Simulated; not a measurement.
# Y2O2Cl2, BLYP: a self-consistent calculation at fixed positions

Program: an electronic-structure code (development build), plane waves with its own PAW datasets. The cell is strained, with displaced atoms. It was generated, and needn't be a real material. It carries a charge of +2 e.

## Input

Lengths are in Å, energies in eV and positions fractional. Keys for the starting density, mixing and convergence are left out.

```yaml
crystal:
  lattice:
    - [3.974406, 0.019645, 0.024343]
    - [0.019645, 3.978881, -0.07475]
    - [0.041145, -0.126346, 6.441298]
  atoms:
    - { symbol: "Y", position: [0.032608, 0.477285, 0.179117] }
    - { symbol: "Y", position: [0.530123, 0.04493, 0.842822] }
    - { symbol: O, position: [0.047909, 0.975354, 0.961885] }
    - { symbol: O, position: [0.535265, 0.498732, 0.012633] }
    - { symbol: Cl, position: [0.000806, 0.478191, 0.621402] }
    - { symbol: Cl, position: [0.500526, 0.025824, 0.363784] }
kpoints:
  mp_grid: { grid: [5, 5, 3], shift: [0.5, 0.0, 0.5] }
magnetization:
  spin_polarized: false
scf:
  occupations: { method: gaussian, width: 0.0221 }
  lower_state_search: "off"
hamiltonian:
  pseudopotentials: { kind: paw }
  xc: blyp
total_charge: 2
basis:
  ecutwfc: 420
```

## Result

- Free energy: -11058.4389 eV per cell, -1843.0732 eV per atom (its zero depends on the PAW datasets)
- Energy extrapolated to zero smearing: -11058.4371 eV per cell
- Valence electrons: 46
- k-points at the start of the run: 38
- Spin: not polarised

Electrons near each atom are the smooth valence density's integral over a sphere (radii in Å: Y 1.40, O 0.95, Cl 1.28). The spheres may overlap, only waves up to 11 Å⁻¹ are summed, and the values aren't ionic charges.

| Atom | Electrons |
|---|---|
| Y 1 | 8.67 |
| Y 2 | 8.96 |
| O 3 | 5.60 |
| O 4 | 5.63 |
| Cl 5 | 5.95 |
| Cl 6 | 5.98 |

Long-wave Fourier components of the smooth valence density, as the integral over the cell of the density times exp(-iG·r), in electrons:

| h k l | d, Å | Re | Im |
|---|---|---|---|
| 0 0 1 | 6.437 | 11.7 | -0.05 |
| 0 1 0 | 3.977 | -0.27 | -3.53 |
| 1 0 0 | 3.974 | -0.19 | -0.50 |
| 0 1 -1 | 3.443 | 0.39 | -5.68 |
| 1 0 1 | 3.401 | -2.82 | -3.01 |
| 1 0 -1 | 3.362 | 0.35 | 2.53 |
| 0 1 1 | 3.326 | 1.04 | 5.93 |
| 0 0 2 | 3.219 | 2.80 | 2.26 |
| 1 1 0 | 2.825 | -6.94 | 1.08 |
| 1 -1 0 | 2.797 | -7.43 | -1.73 |
| 1 1 -1 | 2.605 | 8.22 | -1.73 |
| 1 -1 1 | 2.599 | 8.36 | -1.46 |
| 1 1 1 | 2.570 | 6.64 | 1.24 |
| 0 1 -2 | 2.550 | -0.34 | -13.3 |

This state isn't known to be the ground state.
